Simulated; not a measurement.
# DyH2, r2SCAN: a self-consistent calculation at fixed positions

Program: an electronic-structure code (development build), plane waves with its own PAW datasets. The cell is a known structure type with other elements put in, then strained and with its atoms displaced. It was generated, and needn't be a real material.

## Input

Lengths are in Å, energies in eV and positions fractional. Keys for the starting density, mixing and convergence are left out.

```yaml
crystal:
  lattice:
    - [-0.029359, 2.758305, 2.730625]
    - [2.725446, -0.010673, 2.711939]
    - [2.738336, 2.752509, -0.023563]
  atoms:
    - { symbol: Dy, position: [0.029439, 0.007736, 0.999194] }
    - { symbol: H, position: [0.154317, 0.394461, 0.214074] }
    - { symbol: H, position: [0.645893, 0.802121, 0.755446] }
kpoints:
  mp_grid: { grid: [6, 6, 6], shift: [0.0, 0.0, 0.5] }
magnetization:
  spin_polarized: false
scf:
  occupations: { method: fermi_dirac }
  lower_state_search: standard
hamiltonian:
  pseudopotentials: { kind: paw }
  xc: r2scan
basis:
  ecutwfc: 500
```

## Result

- Free energy: -10646.9096 eV per cell, -3548.9699 eV per atom (its zero depends on the PAW datasets)
- Energy extrapolated to zero smearing: -10646.7489 eV per cell
- Valence electrons: 22
- k-points at the start of the run: 108
- Spin: not polarised

Electrons near each atom are the smooth valence density's integral over a sphere (radii in Å: Dy 1.40, H 0.66). The spheres may overlap, only waves up to 11 Å⁻¹ are summed, and the values aren't ionic charges.

| Atom | Electrons |
|---|---|
| Dy 1 | 17.86 |
| H 2 | 0.70 |
| H 3 | 0.69 |

Long-wave Fourier components of the smooth valence density, as the integral over the cell of the density times exp(-iG·r), in electrons:

| h k l | d, Å | Re | Im |
|---|---|---|---|
| 1 0 0 | 3.192 | 12.9 | -2.43 |
| 0 0 1 | 3.183 | 13.4 | 0.09 |
| 0 1 0 | 3.163 | 12.7 | -0.39 |
| 1 1 1 | 3.147 | 13.0 | -2.91 |
| 1 0 1 | 2.761 | 10.6 | -3.17 |
| 0 1 1 | 2.746 | 10.6 | 0.24 |
| 1 1 0 | 2.733 | 10.1 | -2.76 |
| 1 -1 0 | 1.953 | 8.68 | -0.24 |
| 1 0 -1 | 1.952 | 9.13 | -1.12 |
| 0 1 -1 | 1.944 | 9.06 | -1.03 |
| 1 1 2 | 1.941 | 9.12 | -1.68 |
| 2 1 1 | 1.940 | 8.38 | -2.76 |
| 1 2 1 | 1.922 | 8.70 | -2.68 |
| 2 0 1 | 1.667 | 6.23 | -2.40 |

This state isn't known to be the ground state. Spin polarisation was switched off, and a magnetic state may lie much lower.
